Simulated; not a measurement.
# Cd3Ce3, a composed functional: a self-consistent calculation at fixed positions

Program: an electronic-structure code (development build), plane waves with its own PAW datasets. The cell is a slab in vacuum. It was generated, and needn't be a real material.

## Input

Lengths are in Å, energies in eV and positions fractional. Keys for the starting density, mixing and convergence are left out.

```yaml
crystal:
  lattice:
    - [5.307077, 0.0, 0.0]
    - [-0.053399, 3.784551, 0.0]
    - [0.0, 0.0, 18.193725]
  atoms:
    - { symbol: Cd, position: [0.267784, 0.021365, 0.067606] }
    - { symbol: Cd, position: [0.752288, 0.002743, 0.216605] }
    - { symbol: Cd, position: [0.261577, 0.985689, 0.365591] }
    - { symbol: Ce, position: [0.754857, 0.521728, 0.078806] }
    - { symbol: Ce, position: [0.241359, 0.482784, 0.215844] }
    - { symbol: Ce, position: [0.785445, 0.498044, 0.361504] }
kpoints:
  mp_grid: { grid: [4, 5, 1], shift: [0.0, 0.5, 0.0] }
magnetization:
  spin_polarized: false
scf:
  occupations: { method: fermi_dirac, width: 0.0736 }
  lower_state_search: "off"
hamiltonian:
  pseudopotentials: { kind: paw }
  xc: { exchange: { pbe: 0.53, b88: 0.47 }, correlation: lyp }
basis:
  ecutwfc: 420
```

## Result

- Free energy: -44523.7780 eV per cell, -7420.6297 eV per atom (its zero depends on the PAW datasets)
- Energy extrapolated to zero smearing: -44523.5072 eV per cell
- Valence electrons: 96
- k-points at the start of the run: 11
- Spin: not polarised

Electrons near each atom are the smooth valence density's integral over a sphere (radii in Å: Cd 1.40, Ce 1.40). The spheres may overlap, only waves up to 11 Å⁻¹ are summed, and the values aren't ionic charges.

| Atom | Electrons |
|---|---|
| Cd 1 | 18.83 |
| Cd 2 | 18.94 |
| Cd 3 | 18.83 |
| Ce 4 | 9.35 |
| Ce 5 | 9.38 |
| Ce 6 | 9.34 |

Long-wave Fourier components of the smooth valence density, as its integral over the cell times exp(-iG·r), in electrons:

| h k l | d, Å | Re | Im |
|---|---|---|---|
| 0 0 1 | 18.194 | 14.2 | -68.0 |
| 0 0 2 | 9.097 | -12.8 | -6.02 |
| 0 0 3 | 6.065 | 12.6 | -19.3 |
| 1 0 0 | 5.306 | -0.36 | -9.19 |
| 1 0 1 | 5.094 | -2.72 | -0.76 |
| 1 0 -1 | 5.094 | -0.76 | 0.25 |
| 1 0 2 | 4.584 | 4.95 | -13.2 |
| 1 0 -2 | 4.584 | -8.74 | -16.0 |
| 0 0 4 | 4.548 | -12.6 | -11.9 |
| 1 0 3 | 3.994 | -21.9 | -14.7 |
| 1 0 -3 | 3.994 | 21.0 | -18.5 |
| 0 1 0 | 3.785 | 27.4 | -0.86 |
| 0 1 1 | 3.705 | 3.76 | -21.1 |
| 0 1 -1 | 3.705 | 4.54 | 16.7 |

This state isn't known to be the ground state.
